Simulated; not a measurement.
# Os4Th2, a composed functional: a self-consistent calculation at fixed positions

Program: an electronic-structure code (development build), plane waves with its own PAW datasets. The cell is a known structure type with other elements put in, at an estimated volume. It was generated, and needn't be a real material.

## Input

Lengths are in Å, energies in eV and positions fractional. Keys for the starting density, mixing and convergence are left out.

```yaml
crystal:
  lattice:
    - [0.0, 3.876764, 3.876764]
    - [3.876764, 0.0, 3.876764]
    - [3.876764, 3.876764, 0.0]
  atoms:
    - { symbol: Os, position: [0.625, 0.625, 0.625] }
    - { symbol: Os, position: [0.125, 0.625, 0.625] }
    - { symbol: Os, position: [0.625, 0.625, 0.125] }
    - { symbol: Os, position: [0.625, 0.125, 0.625] }
    - { symbol: Th, position: [0.0, 0.0, 0.0] }
    - { symbol: Th, position: [0.25, 0.25, 0.25] }
kpoints:
  mp_grid: { grid: [4, 4, 4], shift: [0.0, 0.0, 0.0] }
magnetization:
  spin_polarized: false
scf:
  occupations: { method: cold, width: 0.023 }
  lower_state_search: "off"
hamiltonian:
  pseudopotentials: { kind: paw }
  xc: { exchange: r2scan, correlation: pbesol }
basis:
  ecutwfc: 500
```

## Result

- Free energy: -72163.7901 eV per cell, -12027.2983 eV per atom (its zero depends on the PAW datasets)
- Energy extrapolated to zero smearing: -72163.7900 eV per cell
- Valence electrons: 88
- k-points at the start of the run: 8
- Spin: not polarised

Electrons near each atom are the smooth valence density's integral over a sphere (radii in Å: Os 1.40, Th 1.40). The spheres may overlap, only waves up to 11 Å⁻¹ are summed, and the values aren't ionic charges.

| Atom | Electrons |
|---|---|
| Os 1 | 14.96 |
| Os 2 | 14.96 |
| Os 3 | 14.96 |
| Os 4 | 14.96 |
| Th 5 | 8.67 |
| Th 6 | 8.67 |

Long-wave Fourier components of the smooth valence density, as its integral over the cell times exp(-iG·r), in electrons:

| h k l | d, Å | Re | Im |
|---|---|---|---|
| 0 1 0 | 4.476 | -10.4 | 10.4 |
| 1 0 0 | 4.476 | -10.4 | 10.4 |
| 0 0 1 | 4.476 | -10.4 | 10.4 |
| 1 1 1 | 4.476 | -10.4 | -10.4 |
| 1 -1 0 | 2.741 | 6.00 | 0.00 |
| 0 1 -1 | 2.741 | 6.00 | 0.00 |
| 1 0 -1 | 2.741 | 6.00 | 0.00 |
| 1 2 1 | 2.741 | 6.00 | 0.00 |
| 2 1 1 | 2.741 | 6.00 | 0.00 |
| 1 1 2 | 2.741 | 6.00 | 0.00 |
| 1 2 0 | 2.338 | 11.4 | 11.4 |
| 2 1 0 | 2.338 | 11.4 | 11.4 |
| 2 2 1 | 2.338 | 11.4 | -11.4 |
| 0 2 1 | 2.338 | 11.4 | 11.4 |

This state isn't known to be the ground state.
